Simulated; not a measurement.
# Pr3Ge4Li4, a composed functional +U: a self-consistent calculation at fixed positions

Program: an electronic-structure code (development build), plane waves with its own PAW datasets. The cell is a known structure type with other elements put in, at an estimated volume. It was generated, and needn't be a real material.

## Input

Lengths are in Å, energies in eV and positions fractional. Keys for the starting density, mixing and convergence are left out.

```yaml
crystal:
  lattice:
    - [0.0, 6.927164, 0.0]
    - [4.494303, 0.0, 0.0]
    - [2.247152, 3.463582, -7.461473]
  atoms:
    - { symbol: Pr, position: [0.0, 0.0, 0.0] }
    - { symbol: Pr, position: [0.36891, 0.86891, 0.26218] }
    - { symbol: Pr, position: [0.63109, 0.13109, 0.73782] }
    - { symbol: Ge, position: [0.68484, 0.5, 0.0] }
    - { symbol: Ge, position: [0.31516, 0.5, 0.0] }
    - { symbol: Ge, position: [0.21344, 0.21344, 0.57312] }
    - { symbol: Ge, position: [0.78656, 0.78656, 0.42688] }
    - { symbol: Li, position: [0.6357, 0.3285, 0.343] }
    - { symbol: Li, position: [0.0213, 0.3285, 0.343] }
    - { symbol: Li, position: [0.3643, 0.6715, 0.657] }
    - { symbol: Li, position: [0.9787, 0.6715, 0.657] }
kpoints:
  mp_grid: { grid: [3, 4, 3], shift: [0.0, 0.0, 0.5] }
magnetization:
  spin_polarized: false
scf:
  occupations: { method: fermi_dirac }
hamiltonian:
  pseudopotentials: { kind: paw }
  xc: { exchange: slater, correlation: vwn5 }
  hubbard:
    projectors: all-electron-ortho-atomic
    sites: [{ species: Pr, l: f, u_eff: 7.45 }]
basis:
  ecutwfc: 420
```

## Result

- Free energy: -37928.5519 eV per cell, -3448.0502 eV per atom (its zero depends on the PAW datasets)
- Energy extrapolated to zero smearing: -37928.5045 eV per cell
- Valence electrons: 107
- k-points at the start of the run: 19 (the crystal's symmetry wasn't imposed)
- Spin: not polarised

Electrons near each atom are the smooth valence density's integral over a sphere (radii in Å: Pr 1.40, Ge 1.40, Li 1.40). The spheres may overlap, only waves up to 11 Å⁻¹ are summed, and the values aren't ionic charges.

| Atom | Electrons |
|---|---|
| Pr 1 | 10.37 |
| Pr 2 | 10.35 |
| Pr 3 | 10.35 |
| Ge 4 | 13.00 |
| Ge 5 | 13.00 |
| Ge 6 | 12.92 |
| Ge 7 | 12.92 |
| Li 8 | 2.87 |
| Li 9 | 2.87 |
| Li 10 | 2.87 |
| Li 11 | 2.87 |

Eigenvalues of the Hubbard occupation matrices (for one spin):

- Pr 1 4f: 0.00 0.00 0.00 0.01 0.01 0.01 0.99
- Pr 2 4f: 0.00 0.00 0.00 0.01 0.01 0.01 0.99
- Pr 3 4f: 0.00 0.00 0.00 0.01 0.01 0.01 0.99

Long-wave Fourier components of the smooth valence density, as its integral over the cell times exp(-iG·r), in electrons:

| h k l | d, Å | Re | Im |
|---|---|---|---|
| 0 0 1 | 7.462 | 6.04 | 0.00 |
| 1 0 0 | 6.283 | -6.32 | 0.00 |
| 1 0 1 | 6.283 | -6.32 | 0.00 |
| 0 1 1 | 4.303 | -2.61 | 0.00 |
| 0 1 0 | 4.303 | -2.61 | 0.00 |
| 1 0 2 | 4.040 | -6.41 | 0.00 |
| 1 0 -1 | 4.040 | -6.41 | 0.00 |
| 1 1 1 | 3.770 | 20.3 | 0.00 |
| 1 -1 0 | 3.770 | 20.3 | 0.00 |
| 0 0 2 | 3.731 | 24.5 | 0.00 |
| 2 0 1 | 3.464 | 20.4 | 0.00 |
| 1 1 2 | 3.365 | -1.39 | 0.00 |
| 1 -1 -1 | 3.365 | -1.39 | 0.00 |
| 1 1 0 | 3.365 | -1.39 | 0.00 |

A later search on this cell and these settings reached a state 2.0 meV per atom lower, so the state above isn't the ground state.
